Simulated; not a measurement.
# Ba2BiYO6, PBE: a self-consistent calculation at fixed positions

Program: an electronic-structure code (development build), plane waves with its own PAW datasets. The cell is disordered. It was generated, and needn't be a real material.

## Input

Lengths are in Å, energies in eV and positions fractional. Keys for the starting density, mixing and convergence are left out.

```yaml
crystal:
  lattice:
    - [4.888414, 0.428922, -0.071104]
    - [0.161988, 5.970528, -0.546915]
    - [-0.408583, 0.190928, 5.972775]
  atoms:
    - { symbol: Ba, position: [0.271412, 0.241253, 0.564078] }
    - { symbol: Ba, position: [0.779258, 0.95876, 0.228553] }
    - { symbol: Bi, position: [0.504439, 0.63327, 0.865199] }
    - { symbol: "Y", position: [0.04847, 0.430327, 0.060084] }
    - { symbol: O, position: [0.849545, 0.560489, 0.420535] }
    - { symbol: O, position: [0.626312, 0.976178, 0.801631] }
    - { symbol: O, position: [0.298903, 0.76973, 0.267799] }
    - { symbol: O, position: [0.749433, 0.769572, 0.614657] }
    - { symbol: O, position: [0.235758, 0.95768, 0.912506] }
    - { symbol: O, position: [0.791344, 0.215408, 0.737807] }
kpoints:
  mp_grid: { grid: [4, 3, 3], shift: [0.0, 0.0, 0.5] }
magnetization:
  spin_polarized: false
scf:
  occupations: { method: fermi_dirac }
  lower_state_search: "off"
hamiltonian:
  pseudopotentials: { kind: paw }
  xc: pbe
basis:
  ecutwfc: 420
```

## Result

- Free energy: -31540.4092 eV per cell, -3154.0409 eV per atom (its zero depends on the PAW datasets)
- Energy extrapolated to zero smearing: -31540.3638 eV per cell
- Valence electrons: 82
- k-points at the start of the run: 19
- Spin: not polarised

Electrons near each atom are the smooth valence density's integral over a sphere (radii in Å: Ba 1.40, Bi 1.40, Y 1.40, O 0.95). The spheres may overlap, only waves up to 11 Å⁻¹ are summed, and the values aren't ionic charges.

| Atom | Electrons |
|---|---|
| Ba 1 | 7.46 |
| Ba 2 | 7.46 |
| Bi 3 | 12.97 |
| Y 4 | 8.86 |
| O 5 | 5.49 |
| O 6 | 5.50 |
| O 7 | 5.45 |
| O 8 | 5.48 |
| O 9 | 5.47 |
| O 10 | 5.48 |

Long-wave Fourier components of the smooth valence density, as the integral over the cell of the density times exp(-iG·r), in electrons:

| h k l | d, Å | Re | Im |
|---|---|---|---|
| 0 0 1 | 5.963 | 6.86 | 10.9 |
| 0 1 0 | 5.950 | -0.41 | 10.4 |
| 1 0 0 | 4.862 | -3.85 | 6.09 |
| 0 1 -1 | 4.326 | -4.02 | 0.91 |
| 0 1 1 | 4.105 | 2.85 | 5.96 |
| 1 1 0 | 3.988 | -7.44 | -9.37 |
| 1 0 -1 | 3.911 | 2.58 | 5.84 |
| 1 0 1 | 3.640 | -9.03 | -18.6 |
| 1 -1 0 | 3.575 | -1.23 | 12.0 |
| 1 1 -1 | 3.471 | 3.52 | -7.78 |
| 1 1 1 | 3.178 | 12.4 | -3.85 |
| 1 -1 -1 | 3.097 | -1.68 | 2.09 |
| 1 -1 1 | 3.037 | -9.97 | 15.1 |
| 0 0 2 | 2.981 | -5.23 | 7.35 |

This state isn't known to be the ground state.
